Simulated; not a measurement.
# SeBr, a composed functional: a self-consistent calculation at fixed positions

Program: an electronic-structure code (development build), plane waves with its own PAW datasets. The cell is a crystal's, with a point defect. It was generated, and needn't be a real material.

## Input

Lengths are in Å, energies in eV and positions fractional. Keys for the starting density, mixing and convergence are left out.

```yaml
crystal:
  lattice:
    - [0.041453, 3.10858, 3.13241]
    - [3.128186, 0.028404, 3.145458]
    - [3.163746, 3.15719, -0.007157]
  atoms:
    - { symbol: Se, position: [0.012972, 0.969597, 0.002326] }
    - { symbol: Br, position: [0.506158, 0.442662, 0.401966] }
kpoints:
  mp_grid: { grid: [3, 3, 3], shift: [0, 0, 0] }
magnetization:
  spin_polarized: false
scf:
  occupations: { method: gaussian, width: 0.0253 }
hamiltonian:
  pseudopotentials: { kind: paw }
  xc:
    exchange: pbe
    correlation: pbe
    exx: { coeff: 0.408, omega: 0.134 }
basis:
  ecutwfc: 420
```

## Result

The hybrid ran on the mesh above. Its free energy and density were then corrected to a 5×5×5 mesh, by adding the change that a PBE run showed between the two meshes.

- Free energy: -8255.0223 eV per cell, -4127.5112 eV per atom (its zero depends on the PAW datasets)
- Valence electrons: 23
- k-points at the start of the run: 14
- Spin: not polarised

Electrons near each atom are the smooth valence density's integral over a sphere (radii in Å: Se 1.40, Br 1.40). The spheres may overlap, only waves up to 11 Å⁻¹ are summed, and the values aren't ionic charges.

| Atom | Electrons |
|---|---|
| Se 1 | 14.55 |
| Br 2 | 5.85 |

Long-wave Fourier components of the smooth valence density, as its integral over the cell times exp(-iG·r), in electrons:

| h k l | d, Å | Re | Im |
|---|---|---|---|
| 0 0 1 | 3.648 | 8.97 | -2.38 |
| 1 1 1 | 3.637 | 9.64 | -1.90 |
| 0 1 0 | 3.593 | 8.34 | 0.96 |
| 1 0 0 | 3.573 | 8.26 | -0.82 |
| 1 1 0 | 3.143 | 13.6 | 2.12 |
| 0 1 1 | 3.124 | 12.6 | 4.44 |
| 1 0 1 | 3.118 | 13.5 | 0.57 |
| 1 1 2 | 2.235 | 8.46 | 1.80 |
| 0 1 -1 | 2.220 | 9.53 | 1.43 |
| 1 2 1 | 2.218 | 8.42 | 3.51 |
| 1 0 -1 | 2.213 | 9.47 | -1.31 |
| 2 1 1 | 2.206 | 9.06 | 0.99 |
| 1 -1 0 | 2.180 | 9.52 | -2.83 |
| 1 1 -1 | 1.899 | 6.78 | 1.05 |

This state isn't known to be the ground state.
